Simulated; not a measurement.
# Yb2Cr2O8, a composed functional: a self-consistent calculation at fixed positions

Program: an electronic-structure code (development build), plane waves with its own PAW datasets. The cell is a slab in vacuum. It was generated, and needn't be a real material.

## Input

Lengths are in Å, energies in eV and positions fractional. Keys for the starting density, mixing and convergence are left out.

```yaml
crystal:
  lattice:
    - [6.072381, 0.0, 0.0]
    - [1.689051, -5.710444, 0.0]
    - [0.0, 0.0, 21.49888482]
  atoms:
    - { symbol: Yb, position: [0.941354, 0.95784, 0.41708822] }
    - { symbol: Yb, position: [0.3334, 0.351932, 0.46467573] }
    - { symbol: Cr, position: [0.724656, 0.735098, 0.52195933] }
    - { symbol: Cr, position: [0.132376, 0.124785, 0.57497372] }
    - { symbol: O, position: [0.959361, 0.612935, 0.48696021] }
    - { symbol: O, position: [0.084392, 0.095604, 0.49625177] }
    - { symbol: O, position: [0.622482, 0.992091, 0.48137529] }
    - { symbol: O, position: [0.278793, 0.303413, 0.57698962] }
    - { symbol: O, position: [0.302203, 0.663263, 0.39536935] }
    - { symbol: O, position: [0.562254, 0.557945, 0.52506484] }
    - { symbol: O, position: [0.230496, 0.866932, 0.60463066] }
    - { symbol: O, position: [0.759968, 0.74533, 0.5988204] }
kpoints:
  mp_grid: { grid: [3, 3, 1], shift: [0.0, 0.5, 0.0] }
magnetization:
  spin_polarized: false
scf:
  occupations: { method: fermi_dirac, width: 0.0838 }
  lower_state_search: "off"
hamiltonian:
  pseudopotentials: { kind: paw }
  xc: { exchange: { rpw86: 0.58, slater: 0.42 }, correlation: lda }
efield:
  axis: 3
  dipole_correction: true
basis:
  ecutwfc: 420
```

## Result

- Free energy: -38897.7492 eV per cell, -3241.4791 eV per atom (its zero depends on the PAW datasets)
- Energy extrapolated to zero smearing: -38897.5717 eV per cell
- Valence electrons: 124
- k-points at the start of the run: 5
- Spin: not polarised

Electrons near each atom are the smooth valence density's integral over a sphere (radii in Å: Yb 1.40, Cr 1.40, O 0.95). The spheres may overlap, only waves up to 11 Å⁻¹ are summed, and the values aren't ionic charges.

| Atom | Electrons |
|---|---|
| Yb 1 | 22.04 |
| Yb 2 | 21.93 |
| Cr 3 | 16.75 |
| Cr 4 | 15.90 |
| O 5 | 5.80 |
| O 6 | 5.71 |
| O 7 | 5.73 |
| O 8 | 5.73 |
| O 9 | 5.46 |
| O 10 | 5.67 |
| O 11 | 5.59 |
| O 12 | 5.54 |

Long-wave Fourier components of the smooth valence density, as its integral over the cell times exp(-iG·r), in electrons:

| h k l | d, Å | Re | Im |
|---|---|---|---|
| 0 0 1 | 21.499 | -113 | -2.88 |
| 0 0 2 | 10.749 | 84.4 | 5.58 |
| 0 0 3 | 7.166 | -47.4 | -7.94 |
| 1 0 0 | 5.823 | 14.2 | -14.2 |
| 0 1 0 | 5.710 | 14.4 | 4.83 |
| 1 0 1 | 5.620 | -9.92 | 8.29 |
| 1 0 -1 | 5.620 | -12.9 | 15.4 |
| 0 1 1 | 5.519 | -10.3 | -4.31 |
| 0 1 -1 | 5.519 | -12.2 | -1.26 |
| 0 0 4 | 5.375 | 13.7 | 9.77 |
| 1 0 2 | 5.120 | 1.79 | 0.15 |
| 1 0 -2 | 5.120 | 5.94 | -11.9 |
| 0 1 2 | 5.043 | 1.93 | 0.81 |
| 0 1 -2 | 5.043 | 3.83 | -5.01 |

This state isn't known to be the ground state.
